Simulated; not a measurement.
# Zn8C8N16, r2SCAN: a self-consistent calculation at fixed positions

Program: an electronic-structure code (development build), plane waves with its own PAW datasets. The cell is a slab in vacuum. It was generated, and needn't be a real material.

## Input

Lengths are in Å, energies in eV and positions fractional. Keys for the starting density, mixing and convergence are left out.

```yaml
crystal:
  lattice:
    - [5.446754, 0.0, 0.0]
    - [2.719735, -6.200296, 0.0]
    - [0.0, 0.0, 27.81219753]
  atoms:
    - { symbol: Zn, position: [0.973888, 0.304102, 0.3241831] }
    - { symbol: Zn, position: [0.442101, 0.320039, 0.5435865] }
    - { symbol: Zn, position: [0.975744, 0.800997, 0.34335252] }
    - { symbol: Zn, position: [0.443632, 0.823405, 0.56354525] }
    - { symbol: Zn, position: [0.753938, 0.721035, 0.4541537] }
    - { symbol: Zn, position: [0.233267, 0.733528, 0.6738512] }
    - { symbol: Zn, position: [0.253944, 0.215418, 0.43285716] }
    - { symbol: Zn, position: [0.72647, 0.226955, 0.65331947] }
    - { symbol: C, position: [0.688894, 0.328389, 0.4573879] }
    - { symbol: C, position: [0.170884, 0.347045, 0.67897843] }
    - { symbol: C, position: [0.525149, 0.181735, 0.34897836] }
    - { symbol: C, position: [0.993786, 0.20597, 0.56906545] }
    - { symbol: C, position: [0.520532, 0.687692, 0.32008943] }
    - { symbol: C, position: [0.006174, 0.703055, 0.53827166] }
    - { symbol: C, position: [0.20718, 0.820595, 0.42932886] }
    - { symbol: C, position: [0.674579, 0.847252, 0.64909904] }
    - { symbol: "N", position: [0.513563, 0.281677, 0.47406766] }
    - { symbol: "N", position: [0.986491, 0.292133, 0.6943787] }
    - { symbol: "N", position: [0.762084, 0.123384, 0.33636523] }
    - { symbol: "N", position: [0.223958, 0.144722, 0.55772842] }
    - { symbol: "N", position: [0.293676, 0.739346, 0.3056213] }
    - { symbol: "N", position: [0.784041, 0.757094, 0.52466216] }
    - { symbol: "N", position: [0.369639, 0.891304, 0.4405425] }
    - { symbol: "N", position: [0.839349, 0.914536, 0.66047917] }
    - { symbol: "N", position: [0.762354, 0.622753, 0.33099799] }
    - { symbol: "N", position: [0.240922, 0.637942, 0.55034139] }
    - { symbol: "N", position: [0.300168, 0.236849, 0.36296562] }
    - { symbol: "N", position: [0.769688, 0.261792, 0.58491194] }
    - { symbol: "N", position: [0.873856, 0.39782, 0.44715626] }
    - { symbol: "N", position: [0.333831, 0.413189, 0.66727462] }
    - { symbol: "N", position: [0.019278, 0.775928, 0.41633036] }
    - { symbol: "N", position: [0.49213, 0.787238, 0.63567884] }
kpoints:
  mp_grid: { grid: [4, 3, 1], shift: [0.0, 0.5, 0.0] }
magnetization:
  spin_polarized: false
scf:
  occupations: { method: methfessel_paxton, width: 0.2092 }
  lower_state_search: "off"
hamiltonian:
  pseudopotentials: { kind: paw }
  xc: r2scan
efield:
  axis: 3
  dipole_correction: true
  amplitude: 0.029
basis:
  ecutwfc: 500
```

## Result

- Free energy: -34776.6710 eV per cell, -1086.7710 eV per atom (its zero depends on the PAW datasets)
- Energy extrapolated to zero smearing: -34776.6710 eV per cell
- Valence electrons: 208
- k-points at the start of the run: 7
- Spin: not polarised

Electrons near each atom are the smooth valence density's integral over a sphere (radii in Å: Zn 1.40, C 1.06, N 1.02). The spheres may overlap, only waves up to 11 Å⁻¹ are summed, and the values aren't ionic charges.

| Atom | Electrons |
|---|---|
| Zn 1 | 11.39 |
| Zn 2 | 11.70 |
| Zn 3 | 11.74 |
| Zn 4 | 11.60 |
| Zn 5 | 11.81 |
| Zn 6 | 11.43 |
| Zn 7 | 11.72 |
| Zn 8 | 11.80 |
| C 9 | 5.04 |
| C 10 | 5.22 |
| C 11 | 5.31 |
| C 12 | 5.44 |
| C 13 | 5.24 |
| C 14 | 5.45 |
| C 15 | 5.31 |
| C 16 | 5.17 |
| N 17 | 5.43 |
| N 18 | 5.19 |
| N 19 | 5.36 |
| N 20 | 5.46 |
| N 21 | 5.36 |
| N 22 | 5.51 |
| N 23 | 5.45 |
| N 24 | 5.45 |
| N 25 | 5.36 |
| N 26 | 5.42 |
| N 27 | 5.49 |
| N 28 | 5.47 |
| N 29 | 5.24 |
| N 30 | 5.47 |
| N 31 | 5.40 |
| N 32 | 5.33 |

Long-wave Fourier components of the smooth valence density, as the integral over the cell of the density times exp(-iG·r), in electrons:

| h k l | d, Å | Re | Im |
|---|---|---|---|
| 0 0 1 | 27.812 | -149 | -1.03 |
| 0 0 2 | 13.906 | 28.7 | 0.56 |
| 0 0 3 | 9.271 | 46.6 | 0.71 |
| 0 0 4 | 6.953 | -30.9 | -0.80 |
| 0 1 0 | 6.200 | -0.05 | 0.25 |
| 0 1 1 | 6.052 | 2.89 | -0.29 |
| 0 1 -1 | 6.052 | -4.92 | -0.05 |
| 0 1 2 | 5.663 | -1.10 | 0.12 |
| 0 1 -2 | 5.663 | 3.08 | 0.34 |
| 0 0 5 | 5.562 | -24.0 | -0.71 |
| 0 1 3 | 5.154 | 2.32 | -0.53 |
| 0 1 -3 | 5.154 | 6.54 | -1.30 |
| 1 0 0 | 4.988 | 1.23 | -3.02 |
| 1 1 0 | 4.986 | -0.28 | 1.38 |

This state isn't known to be the ground state.
